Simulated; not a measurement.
# BaSm2CoAs5, PBE +U: a self-consistent calculation at fixed positions

Program: an electronic-structure code (development build), plane waves with its own PAW datasets. The cell is a known structure type with other elements put in, at an estimated volume. It was generated, and needn't be a real material.

## Input

Lengths are in Å, energies in eV and positions fractional. Keys for the starting density, mixing and convergence are left out.

```yaml
crystal:
  lattice:
    - [0.0, 6.76252444, 0.0]
    - [4.3395633, 0.0, 0.0]
    - [2.16978115, 3.38126222, -6.70352544]
  atoms:
    - { symbol: Ba, position: [0.0, 0.0, 0.0] }
    - { symbol: Sm, position: [0.7033, 0.2033, 0.5934], spin: 5.0 }
    - { symbol: Sm, position: [0.2967, 0.7967, 0.4066], spin: -5.0 }
    - { symbol: Co, position: [0.5, 0.5, 0.0], spin: 3.0 }
    - { symbol: As, position: [0.5, 0.0, 0.0] }
    - { symbol: As, position: [0.11, 0.353, 0.294] }
    - { symbol: As, position: [0.596, 0.353, 0.294] }
    - { symbol: As, position: [0.89, 0.647, 0.706] }
    - { symbol: As, position: [0.404, 0.647, 0.706] }
kpoints:
  mp_grid: { grid: [3, 4, 3], shift: [0.0, 0.5, 0.0] }
magnetization:
  spin_polarized: true
scf:
  occupations: { method: fermi_dirac }
hamiltonian:
  pseudopotentials: { kind: paw }
  xc: pbe
  hubbard:
    projectors: all-electron-ortho-atomic
    sites:
      - { species: Co, l: d, u: 6.0, j: 0.97 }
      - { species: Sm, l: f, u: 6.78, j: 0.64 }
basis:
  ecutwfc: 420
```

## Result

- Free energy: -51844.7633 eV per cell, -5760.5293 eV per atom (its zero depends on the PAW datasets)
- Energy extrapolated to zero smearing: -51844.6774 eV per cell
- Valence electrons: 134
- k-points at the start of the run: 18 (the crystal's symmetry wasn't imposed)
- Spin: collinear
- Total spin moment of the cell: about 1.4 μB

Electrons near each atom are the smooth valence density's integral over a sphere (radii in Å: Ba 1.40, Sm 1.40, Co 1.39, As 1.40). The spheres may overlap, only waves up to 11 Å⁻¹ are summed, and the values aren't ionic charges. The spin moments are the program's own, from other spheres that don't overlap.

| Atom | Electrons | Spin moment, μB |
|---|---|---|
| Ba 1 | 7.39 | 0.00 |
| Sm 2 | 13.91 | 4.99 |
| Sm 3 | 13.91 | -5.01 |
| Co 4 | 17.04 | 1.60 |
| As 5 | 14.54 | -0.01 |
| As 6 | 14.20 | -0.02 |
| As 7 | 14.20 | -0.06 |
| As 8 | 14.19 | -0.04 |
| As 9 | 14.20 | -0.08 |

Long-wave Fourier components of the smooth valence density, as its integral over the cell times exp(-iG·r), in electrons:

| h k l | d, Å | Re | Im |
|---|---|---|---|
| 0 0 1 | 6.704 | -0.63 | 0.00 |
| 1 0 0 | 6.038 | -30.8 | 0.00 |
| 1 0 1 | 6.038 | -30.8 | 0.00 |
| 0 1 0 | 4.129 | -19.4 | 0.00 |
| 0 1 1 | 4.129 | -19.4 | 0.01 |
| 1 0 -1 | 3.728 | -2.57 | 0.00 |
| 1 0 2 | 3.728 | -2.55 | 0.00 |
| 1 1 1 | 3.652 | -11.4 | 0.00 |
| 1 -1 0 | 3.652 | -11.4 | 0.00 |
| 2 0 1 | 3.381 | 4.08 | 0.00 |
| 0 0 2 | 3.352 | -1.33 | 0.00 |
| 1 1 0 | 3.207 | 21.1 | 0.00 |
| 1 -1 1 | 3.207 | 21.0 | 0.00 |
| 1 1 2 | 3.207 | 21.0 | 0.00 |

This state isn't known to be the ground state. An open f shell has many self-consistent states, and a run often ends in a higher one.
